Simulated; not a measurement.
# I4Lu4O2, PBE: a self-consistent calculation at fixed positions

Program: an electronic-structure code (development build), plane waves with its own PAW datasets. The cell is a known structure type with other elements put in, at an estimated volume. It was generated, and needn't be a real material.

## Input

Lengths are in Å, energies in eV and positions fractional. Keys for the starting density, mixing and convergence are left out.

```yaml
crystal:
  lattice:
    - [0.0, 0.0, 6.23671]
    - [7.139737, 0.0, 0.0]
    - [3.569868, 6.239311, -3.118355]
  atoms:
    - { symbol: I, position: [0.84922, 0.29914, 0.69844] }
    - { symbol: I, position: [0.15078, 0.70086, 0.30156] }
    - { symbol: I, position: [0.65078, 0.99758, 0.30156] }
    - { symbol: I, position: [0.34922, 0.00242, 0.69844] }
    - { symbol: Lu, position: [0.59013, 0.58214, 0.18026] }
    - { symbol: Lu, position: [0.40987, 0.41786, 0.81974] }
    - { symbol: Lu, position: [0.90987, 0.7624, 0.81974] }
    - { symbol: Lu, position: [0.09013, 0.2376, 0.18026] }
    - { symbol: O, position: [0.25, 0.5, 0.0] }
    - { symbol: O, position: [0.75, 0.5, 0.0] }
kpoints:
  mp_grid: { grid: [3, 3, 3], shift: [0.0, 0.0, 0.5] }
magnetization:
  spin_polarized: false
scf:
  occupations: { method: fermi_dirac }
  lower_state_search: "off"
hamiltonian:
  pseudopotentials: { kind: paw }
  xc: pbe
basis:
  ecutwfc: 420
```

## Result

- Free energy: -90125.8384 eV per cell, -9012.5838 eV per atom (its zero depends on the PAW datasets)
- Energy extrapolated to zero smearing: -90125.6991 eV per cell
- Valence electrons: 180
- k-points at the start of the run: 8
- Spin: not polarised

Electrons near each atom are the smooth valence density's integral over a sphere (radii in Å: I 1.40, Lu 1.40, O 0.95). The spheres may overlap, only waves up to 11 Å⁻¹ are summed, and the values aren't ionic charges.

| Atom | Electrons |
|---|---|
| I 1 | 15.09 |
| I 2 | 15.09 |
| I 3 | 15.09 |
| I 4 | 15.09 |
| Lu 5 | 22.80 |
| Lu 6 | 22.80 |
| Lu 7 | 22.80 |
| Lu 8 | 22.80 |
| O 9 | 5.69 |
| O 10 | 5.69 |

Long-wave Fourier components of the smooth valence density, as its integral over the cell times exp(-iG·r), in electrons:

| h k l | d, Å | Re | Im |
|---|---|---|---|
| 0 0 1 | 6.239 | 30.4 | 0.00 |
| 0 1 0 | 6.197 | -26.1 | 0.00 |
| 0 1 1 | 6.197 | -26.1 | 0.00 |
| 1 1 1 | 3.753 | -24.8 | 0.00 |
| 1 1 -1 | 3.753 | 24.8 | 0.00 |
| 1 -1 0 | 3.753 | 24.8 | 0.00 |
| 1 -1 -2 | 3.753 | -24.8 | 0.00 |
| 0 1 2 | 3.594 | -31.6 | 0.00 |
| 0 1 -1 | 3.594 | -31.6 | 0.00 |
| 0 2 1 | 3.570 | -45.2 | 0.00 |
| 0 0 2 | 3.120 | -68.6 | 0.00 |
| 2 0 -1 | 3.118 | 102 | 0.00 |
| 0 2 0 | 3.099 | -3.75 | 0.00 |
| 0 2 2 | 3.099 | -3.75 | 0.00 |

This state isn't known to be the ground state.
